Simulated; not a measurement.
# O4Ru2, HSE06: a self-consistent calculation at fixed positions

Program: an electronic-structure code (development build), plane waves with its own PAW datasets. The cell is a known structure type with other elements put in, at an estimated volume. It was generated, and needn't be a real material.

## Input

Lengths are in Å, energies in eV and positions fractional. Keys for the starting density, mixing and convergence are left out.

```yaml
crystal:
  lattice:
    - [4.57885257, 0.0, 0.0]
    - [0.0, 4.57885257, 0.0]
    - [0.0, 0.0, 3.23832962]
  atoms:
    - { symbol: O, position: [0.313, 0.313, 0.0] }
    - { symbol: O, position: [0.187, 0.813, 0.5] }
    - { symbol: O, position: [0.687, 0.687, 0.0] }
    - { symbol: O, position: [0.813, 0.187, 0.5] }
    - { symbol: Ru, position: [0.0, 0.0, 0.0], spin: 2.0 }
    - { symbol: Ru, position: [0.5, 0.5, 0.5], spin: -2.0 }
kpoints:
  mp_grid: { grid: [4, 4, 6], shift: [0, 0, 0] }
magnetization:
  spin_polarized: true
scf:
  occupations: { method: fermi_dirac }
hamiltonian:
  pseudopotentials: { kind: paw }
  xc: hse06
basis:
  ecutwfc: 420
```

## Result

- Free energy: -14025.3625 eV per cell, -2337.5604 eV per atom (its zero depends on the PAW datasets)
- Energy extrapolated to zero smearing: -14025.3619 eV per cell
- Valence electrons: 56
- k-points at the start of the run: 28
- Spin: collinear
- Total spin moment of the cell: about 0.0 μB

Electrons near each atom are the smooth valence density's integral over a sphere (radii in Å: O 0.95, Ru 1.40). The spheres may overlap, only waves up to 11 Å⁻¹ are summed, and the values aren't ionic charges. The spin moments are the program's own, from other spheres that don't overlap.

| Atom | Electrons | Spin moment, μB |
|---|---|---|
| O 1 | 5.72 | -0.03 |
| O 2 | 5.72 | 0.03 |
| O 3 | 5.72 | -0.03 |
| O 4 | 5.72 | 0.03 |
| Ru 5 | 15.32 | 1.19 |
| Ru 6 | 15.32 | -1.19 |

Long-wave Fourier components of the smooth valence density, as its integral over the cell times exp(-iG·r), in electrons:

| h k l | d, Å | Re | Im |
|---|---|---|---|
| 1 1 0 | 3.238 | 22.7 | 0.00 |
| 1 -1 0 | 3.238 | 22.7 | 0.00 |
| 0 1 1 | 2.644 | 10.4 | 0.00 |
| 0 1 -1 | 2.644 | 10.4 | 0.00 |
| 1 0 1 | 2.644 | 10.4 | 0.00 |
| 1 0 -1 | 2.644 | 10.4 | 0.00 |
| 1 1 1 | 2.290 | -11.9 | 0.00 |
| 1 1 -1 | 2.290 | -11.9 | 0.00 |
| 1 -1 1 | 2.290 | 11.9 | 0.00 |
| 1 -1 -1 | 2.290 | 11.9 | 0.00 |
| 0 2 0 | 2.289 | 4.19 | 0.00 |
| 2 0 0 | 2.289 | 4.19 | 0.00 |
| 1 2 0 | 2.048 | 8.35 | 0.00 |
| 1 -2 0 | 2.048 | -8.35 | 0.00 |

This state isn't known to be the ground state.
